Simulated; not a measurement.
# TiTe2, PBEsol: a self-consistent calculation at fixed positions

Program: an electronic-structure code (development build), plane waves with its own PAW datasets. The cell matches entry 1008063 of the Crystallography Open Database, at 0.979 times its volume per atom.

## Input

Lengths are in Å, energies in eV and positions fractional. Keys for the starting density, mixing and convergence are left out.

```yaml
crystal:
  lattice:
    - [3.750306, 0.0, 0.0]
    - [-1.875153, 3.247862, 0.0]
    - [0.0, 0.0, 6.452075]
  atoms:
    - { symbol: Ti, position: [0.0, 0.0, 0.0] }
    - { symbol: Te, position: [0.6667, 0.3333, 0.2628] }
    - { symbol: Te, position: [0.3333, 0.6667, 0.7372] }
kpoints:
  mp_grid: { grid: [6, 6, 3], shift: [0.0, 0.0, 0.0] }
magnetization:
  spin_polarized: false
scf:
  occupations: { method: fermi_dirac }
  lower_state_search: "off"
hamiltonian:
  pseudopotentials: { kind: paw }
  xc: pbesol
basis:
  ecutwfc: 420
```

## Result

- Free energy: -16279.0911 eV per cell, -5426.3637 eV per atom (its zero depends on the PAW datasets)
- Energy extrapolated to zero smearing: -16279.0673 eV per cell
- Valence electrons: 44
- k-points at the start of the run: 34
- Spin: not polarised

Electrons near each atom are the smooth valence density's integral over a sphere (radii in Å: Ti 1.40, Te 1.40). The spheres may overlap, only waves up to 11 Å⁻¹ are summed, and the values aren't ionic charges.

| Atom | Electrons |
|---|---|
| Ti 1 | 10.89 |
| Te 2 | 14.16 |
| Te 3 | 14.16 |

Long-wave Fourier components of the smooth valence density, as its integral over the cell times exp(-iG·r), in electrons:

| h k l | d, Å | Re | Im |
|---|---|---|---|
| 0 0 1 | 6.452 | 8.26 | 0.00 |
| 0 1 0 | 3.248 | -2.31 | 0.00 |
| 1 0 0 | 3.248 | -2.31 | 0.00 |
| 1 -1 0 | 3.248 | -2.32 | 0.00 |
| 0 0 2 | 3.226 | -12.1 | 0.00 |
| 0 1 1 | 2.901 | -7.97 | 0.00 |
| 0 1 -1 | 2.901 | 23.5 | 0.00 |
| 1 0 1 | 2.901 | 23.5 | 0.00 |
| 1 0 -1 | 2.901 | -7.97 | 0.00 |
| 1 -1 1 | 2.901 | -7.96 | 0.00 |
| 1 -1 -1 | 2.901 | 23.5 | 0.00 |
| 0 1 2 | 2.289 | 14.5 | 0.00 |
| 0 1 -2 | 2.289 | 10.7 | 0.00 |
| 1 0 2 | 2.289 | 10.7 | 0.00 |

This state isn't known to be the ground state.
